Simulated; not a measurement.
# GaSb, PBE with spin-orbit coupling: a self-consistent calculation at fixed positions

Program: an electronic-structure code (development build), plane waves with its own PAW datasets. The cell is a known structure type with other elements put in, then strained and with its atoms displaced. It was generated, and needn't be a real material.

## Input

Lengths are in Å, energies in eV and positions fractional. Keys for the starting density, mixing and convergence are left out.

```yaml
crystal:
  lattice:
    - [-0.001445, 2.989745, 2.99337]
    - [2.990969, -0.001478, 2.993403]
    - [2.989303, 2.988113, 0.000188]
  atoms:
    - { symbol: Ga, position: [0.952555, 0.030892, 0.027084] }
    - { symbol: Sb, position: [0.221585, 0.331168, 0.158024] }
kpoints:
  mp_grid: { grid: [5, 5, 5], shift: [0.0, 0.0, 0.0] }
magnetization:
  noncollinear: true
  spin_orbit: true
scf:
  occupations: { method: fermi_dirac }
hamiltonian:
  pseudopotentials: { kind: paw_fr }
  xc: pbe
basis:
  ecutwfc: 420
```

## Result

- Free energy: -10269.6297 eV per cell, -5134.8148 eV per atom (its zero depends on the PAW datasets)
- Energy extrapolated to zero smearing: -10269.6223 eV per cell
- Valence electrons: 28
- k-points at the start of the run: 63
- Spin: spinor wavefunctions, with every site's spin moment under 0.01 μB

Electrons near each atom are the smooth valence density's integral over a sphere (radii in Å: Ga 1.40, Sb 1.40). The spheres may overlap, only waves up to 11 Å⁻¹ are summed, and the values aren't ionic charges.

| Atom | Electrons |
|---|---|
| Ga 1 | 12.30 |
| Sb 2 | 13.35 |

Long-wave Fourier components of the smooth valence density, as its integral over the cell times exp(-iG·r), in electrons:

| h k l | d, Å | Re | Im |
|---|---|---|---|
| 0 1 0 | 3.455 | 4.73 | -10.6 |
| 1 0 0 | 3.455 | 11.1 | -6.92 |
| 1 1 1 | 3.453 | 7.32 | 9.02 |
| 0 0 1 | 3.453 | 15.0 | -9.91 |
| 1 1 0 | 2.993 | 0.61 | 3.83 |
| 0 1 1 | 2.991 | -0.40 | -3.83 |
| 1 0 1 | 2.990 | 2.52 | -4.93 |
| 1 2 1 | 2.116 | 12.9 | -3.46 |
| 1 0 -1 | 2.116 | 12.2 | 0.87 |
| 1 -1 0 | 2.115 | 11.1 | 7.35 |
| 2 1 1 | 2.115 | 12.7 | 4.21 |
| 0 1 -1 | 2.115 | 10.2 | -5.68 |
| 1 1 2 | 2.113 | 11.3 | 2.85 |
| 1 2 0 | 1.805 | 10.1 | 2.84 |

This state isn't known to be the ground state.
